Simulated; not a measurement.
# BaAs, r2SCAN with spin-orbit coupling: a self-consistent calculation at fixed positions

Program: an electronic-structure code (development build), plane waves with its own PAW datasets. The cell is a known structure type with other elements put in, at an estimated volume. It was generated, and needn't be a real material.

## Input

Lengths are in Å, energies in eV and positions fractional. Keys for the starting density, mixing and convergence are left out.

```yaml
crystal:
  lattice:
    - [0.0, 3.140275, 3.140275]
    - [3.140275, 0.0, 3.140275]
    - [3.140275, 3.140275, 0.0]
  atoms:
    - { symbol: Ba, position: [0.0, 0.0, 0.0] }
    - { symbol: As, position: [0.5, 0.5, 0.5] }
kpoints:
  mp_grid: { grid: [5, 5, 5], shift: [0.0, 0.0, 0.0] }
magnetization:
  noncollinear: true
  spin_orbit: true
scf:
  occupations: { method: fermi_dirac, width: 0.0107 }
hamiltonian:
  pseudopotentials: { kind: paw_fr }
  xc: r2scan
basis:
  ecutwfc: 500
```

## Result

- Free energy: -10814.1136 eV per cell, -5407.0568 eV per atom (its zero depends on the PAW datasets)
- Energy extrapolated to zero smearing: -10814.1126 eV per cell
- Valence electrons: 25
- k-points at the start of the run: 10
- Spin: spinor wavefunctions, with every site's spin moment under 0.01 μB

Electrons near each atom are the smooth valence density's integral over a sphere (radii in Å: Ba 1.40, As 1.40). The spheres may overlap, only waves up to 11 Å⁻¹ are summed, and the values aren't ionic charges.

| Atom | Electrons |
|---|---|
| Ba 1 | 7.48 |
| As 2 | 14.09 |

Long-wave Fourier components of the smooth valence density, as its integral over the cell times exp(-iG·r), in electrons:

| h k l | d, Å | Re | Im |
|---|---|---|---|
| 0 0 1 | 3.626 | -6.71 | 0.00 |
| 0 1 0 | 3.626 | -6.71 | 0.00 |
| 1 0 0 | 3.626 | -6.71 | 0.00 |
| 1 1 1 | 3.626 | -6.71 | 0.00 |
| 0 1 1 | 3.140 | 14.2 | 0.00 |
| 1 0 1 | 3.140 | 14.2 | 0.00 |
| 1 1 0 | 3.140 | 14.2 | 0.00 |
| 0 1 -1 | 2.220 | 9.41 | 0.00 |
| 1 0 -1 | 2.220 | 9.41 | 0.00 |
| 1 1 2 | 2.220 | 9.41 | 0.00 |
| 1 2 1 | 2.220 | 9.41 | 0.00 |
| 1 -1 0 | 2.220 | 9.41 | 0.00 |
| 2 1 1 | 2.220 | 9.41 | 0.00 |
| 1 1 -1 | 1.894 | -6.00 | 0.00 |

A later search on this cell and these settings reached a state 11 meV per atom lower, so the state above isn't the ground state.
